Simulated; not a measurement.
# YbCd2O4, a composed functional +U: a self-consistent calculation at fixed positions

Program: an electronic-structure code (development build), plane waves with its own PAW datasets. The cell is a known structure type with other elements put in, at an estimated volume. It was generated, and needn't be a real material.

## Input

Lengths are in Å, energies in eV and positions fractional. Keys for the starting density, mixing and convergence are left out.

```yaml
crystal:
  lattice:
    - [3.797901, 0.0, 0.0]
    - [-1.89895, 3.289081, 0.0]
    - [-1.89895, 1.096357, 9.18018]
  atoms:
    - { symbol: Yb, position: [0.0, 0.0, 0.0] }
    - { symbol: Cd, position: [0.215, 0.785, 0.645] }
    - { symbol: Cd, position: [0.785, 0.215, 0.355] }
    - { symbol: O, position: [0.2925, 0.7075, 0.8775] }
    - { symbol: O, position: [0.7075, 0.2925, 0.1225] }
    - { symbol: O, position: [0.1292, 0.8708, 0.3876] }
    - { symbol: O, position: [0.8708, 0.1292, 0.6124] }
kpoints:
  mp_grid: { grid: [6, 6, 2], shift: [0.0, 0.0, 0.0] }
magnetization:
  spin_polarized: false
scf:
  occupations: { method: fermi_dirac }
hamiltonian:
  pseudopotentials: { kind: paw }
  xc: { exchange: { rpw86: 0.68, b88: 0.32 }, correlation: pbe }
  hubbard:
    projectors: all-electron-ortho-atomic
    sites:
      - { species: Cd, l: d, u_eff: 7.52 }
      - { species: O, l: p, u_eff: 3.97 }
basis:
  ecutwfc: 420
```

## Result

- Free energy: -32718.9310 eV per cell, -4674.1330 eV per atom (its zero depends on the PAW datasets)
- Energy extrapolated to zero smearing: -32718.7485 eV per cell
- Valence electrons: 88
- k-points at the start of the run: 26
- Spin: not polarised

Electrons near each atom are the smooth valence density's integral over a sphere (radii in Å: Yb 1.40, Cd 1.40, O 0.95). The spheres may overlap, only waves up to 11 Å⁻¹ are summed, and the values aren't ionic charges.

| Atom | Electrons |
|---|---|
| Yb 1 | 21.71 |
| Cd 2 | 18.79 |
| Cd 3 | 18.79 |
| O 4 | 5.63 |
| O 5 | 5.63 |
| O 6 | 5.59 |
| O 7 | 5.59 |

Eigenvalues of the Hubbard occupation matrices (for one spin):

- Cd 2 4d: 0.98 1.00 1.00 1.00 1.00
- Cd 3 4d: 0.98 1.00 1.00 1.00 1.00
- O 4 2p: 0.79 0.87 0.87
- O 5 2p: 0.79 0.87 0.87
- O 6 2p: 0.84 0.87 0.87
- O 7 2p: 0.84 0.87 0.87

Long-wave Fourier components of the smooth valence density, as its integral over the cell times exp(-iG·r), in electrons:

| h k l | d, Å | Re | Im |
|---|---|---|---|
| 0 0 1 | 9.180 | -1.11 | 0.00 |
| 0 0 2 | 4.590 | 13.5 | 0.00 |
| 0 1 0 | 3.266 | 27.3 | 0.00 |
| 1 0 0 | 3.266 | 27.3 | 0.00 |
| 1 -1 -1 | 3.266 | 27.3 | 0.00 |
| 0 1 1 | 3.199 | -17.2 | 0.00 |
| 1 -1 0 | 3.199 | -17.2 | 0.00 |
| 1 0 -1 | 3.199 | -17.2 | 0.00 |
| 0 0 3 | 3.060 | 40.1 | 0.00 |
| 0 1 -1 | 2.968 | 28.6 | 0.00 |
| 1 0 1 | 2.968 | 28.6 | 0.00 |
| 1 -1 -2 | 2.968 | 28.6 | 0.00 |
| 0 1 2 | 2.824 | 24.9 | 0.00 |
| 1 0 -2 | 2.824 | 24.9 | 0.00 |

This state isn't known to be the ground state.
